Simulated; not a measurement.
# Zn2Si2Eu2, a composed functional: a self-consistent calculation at fixed positions

Program: an electronic-structure code (development build), plane waves with its own PAW datasets. The cell is strained, with displaced atoms. It was generated, and needn't be a real material.

## Input

Lengths are in Å, energies in eV and positions fractional. Keys for the starting density, mixing and convergence are left out.

```yaml
crystal:
  lattice:
    - [1.963106, 3.56277, -0.047136]
    - [-2.301253, 3.757999, -0.100378]
    - [0.106634, -0.170572, 8.140854]
  atoms:
    - { symbol: Zn, position: [0.400879, 0.293835, 0.248758] }
    - { symbol: Zn, position: [0.602357, 0.72035, 0.767685] }
    - { symbol: Si, position: [0.318679, 0.328531, 0.721869] }
    - { symbol: Si, position: [0.675038, 0.665425, 0.235273] }
    - { symbol: Eu, position: [0.966771, 0.112873, 0.006472], spin: 7.0 }
    - { symbol: Eu, position: [0.088416, 0.986132, 0.464803], spin: 7.0 }
kpoints:
  mp_grid: { grid: [3, 3, 1], shift: [0, 0, 0] }
magnetization:
  spin_polarized: true
scf:
  occupations: { method: fermi_dirac }
hamiltonian:
  pseudopotentials: { kind: paw }
  xc:
    exchange: hjs_pbesol
    correlation: pbesol
    exx: { coeff: 0.187, omega: 0.18 }
basis:
  ecutwfc: 420
```

## Result

The hybrid ran on the mesh above. Its free energy and density were then corrected to a 5×5×3 mesh, by adding the change that a PBEsol run showed between the two meshes.

- Free energy: -25202.0009 eV per cell, -4200.3335 eV per atom (its zero depends on the PAW datasets)
- Valence electrons: 66
- k-points at the start of the run: 5
- Spin: collinear
- Total spin moment of the cell: about 14.3 μB

Electrons near each atom are the smooth valence density's integral over a sphere (radii in Å: Zn 1.40, Si 1.40, Eu 1.40). The spheres may overlap, only waves up to 11 Å⁻¹ are summed, and the values aren't ionic charges. The spin moments are the program's own, from other spheres that don't overlap.

| Atom | Electrons | Spin moment, μB |
|---|---|---|
| Zn 1 | 11.55 | 0.03 |
| Zn 2 | 11.40 | 0.01 |
| Si 3 | 3.30 | -0.06 |
| Si 4 | 3.51 | -0.04 |
| Eu 5 | 14.93 | 6.77 |
| Eu 6 | 14.93 | 6.77 |

Long-wave Fourier components of the smooth valence density, as its integral over the cell times exp(-iG·r), in electrons:

| h k l | d, Å | Re | Im |
|---|---|---|---|
| 0 0 1 | 8.134 | 1.42 | -4.12 |
| 0 0 2 | 4.067 | -0.06 | 5.12 |
| 0 1 0 | 3.827 | 14.3 | -6.44 |
| 1 1 0 | 3.647 | 10.7 | -10.3 |
| 1 0 0 | 3.535 | 4.05 | -3.41 |
| 0 1 -1 | 3.519 | 12.4 | -4.91 |
| 0 1 1 | 3.409 | -17.4 | -8.48 |
| 1 1 -1 | 3.378 | -13.0 | 1.85 |
| 1 1 1 | 3.280 | 12.4 | -4.93 |
| 1 0 -1 | 3.242 | 9.80 | 10.5 |
| 1 0 1 | 3.242 | -8.26 | 6.27 |
| 0 1 -2 | 2.846 | 22.9 | -8.67 |
| 1 1 -2 | 2.770 | 19.1 | -10.7 |
| 0 1 2 | 2.731 | 16.3 | -1.85 |

This state isn't known to be the ground state.
